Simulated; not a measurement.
# O2Sb4Ba4Mn4, a composed functional: a self-consistent calculation at fixed positions

Program: an electronic-structure code (development build), plane waves with its own PAW datasets. The cell is a slab in vacuum. It was generated, and needn't be a real material.

## Input

Lengths are in Å, energies in eV and positions fractional. Keys for the starting density, mixing and convergence are left out.

```yaml
crystal:
  lattice:
    - [20.486276, 0.0, 0.0]
    - [-0.872732, -4.686763, 0.0]
    - [0.0, 0.0, 20.38394315]
  atoms:
    - { symbol: O, position: [0.718077, 0.603365, 0.55260644] }
    - { symbol: O, position: [0.219138, 0.907235, 0.50991552] }
    - { symbol: Sb, position: [0.371362, 0.50176, 0.47479575] }
    - { symbol: Sb, position: [0.880153, 0.75916, 0.44397267] }
    - { symbol: Sb, position: [0.104144, 0.394012, 0.41699488] }
    - { symbol: Sb, position: [0.579286, 0.056683, 0.58300512] }
    - { symbol: Ba, position: [0.218729, 0.400497, 0.57544003] }
    - { symbol: Ba, position: [0.739599, 0.184152, 0.48892597] }
    - { symbol: Ba, position: [0.978065, 0.258055, 0.52576833] }
    - { symbol: Ba, position: [0.495715, 0.081491, 0.43213046] }
    - { symbol: Mn, position: [0.626996, 0.587633, 0.52682833] }
    - { symbol: Mn, position: [0.132356, 0.828859, 0.50178838] }
    - { symbol: Mn, position: [0.823484, 0.693047, 0.56377257] }
    - { symbol: Mn, position: [0.326625, 0.946042, 0.53976833] }
kpoints:
  mp_grid: { grid: [1, 4, 1], shift: [0.0, 0.5, 0.0] }
magnetization:
  spin_polarized: false
scf:
  occupations: { method: fermi_dirac, width: 0.0946 }
  lower_state_search: "off"
hamiltonian:
  pseudopotentials: { kind: paw }
  xc: { exchange: r2scan, correlation: pbesol }
efield:
  axis: 3
  dipole_correction: true
  amplitude: -0.189
basis:
  ecutwfc: 500
```

## Result

- Free energy: -66690.4965 eV per cell, -4763.6069 eV per atom (its zero depends on the PAW datasets)
- Energy extrapolated to zero smearing: -66690.2889 eV per cell
- Valence electrons: 172
- k-points at the start of the run: 2
- Spin: not polarised

Electrons near each atom are the smooth valence density's integral over a sphere (radii in Å: O 0.95, Sb 1.40, Ba 1.40, Mn 1.40). The spheres may overlap, only waves up to 11 Å⁻¹ are summed, and the values aren't ionic charges.

| Atom | Electrons |
|---|---|
| O 1 | 5.63 |
| O 2 | 5.66 |
| Sb 3 | 13.06 |
| Sb 4 | 13.08 |
| Sb 5 | 12.97 |
| Sb 6 | 13.01 |
| Ba 7 | 7.36 |
| Ba 8 | 7.38 |
| Ba 9 | 7.34 |
| Ba 10 | 7.31 |
| Mn 11 | 14.23 |
| Mn 12 | 14.63 |
| Mn 13 | 14.04 |
| Mn 14 | 13.95 |

Long-wave Fourier components of the smooth valence density, as its integral over the cell times exp(-iG·r), in electrons:

| h k l | d, Å | Re | Im |
|---|---|---|---|
| 0 0 1 | 20.384 | -160 | 8.40 |
| 1 0 0 | 20.140 | -0.12 | -1.48 |
| 1 0 1 | 14.327 | -6.79 | -7.65 |
| 1 0 -1 | 14.327 | 7.06 | 11.4 |
| 0 0 2 | 10.192 | 129 | -15.3 |
| 2 0 0 | 10.070 | -17.5 | -8.73 |
| 1 0 2 | 9.094 | 11.7 | 12.9 |
| 1 0 -2 | 9.094 | -12.2 | -19.0 |
| 2 0 1 | 9.028 | 21.3 | -3.69 |
| 2 0 -1 | 9.028 | 14.1 | 17.7 |
| 2 0 2 | 7.163 | -24.8 | 16.2 |
| 2 0 -2 | 7.163 | -11.2 | -21.8 |
| 0 0 3 | 6.795 | -86.7 | 19.8 |
| 3 0 0 | 6.713 | -8.48 | 4.15 |

This state isn't known to be the ground state.
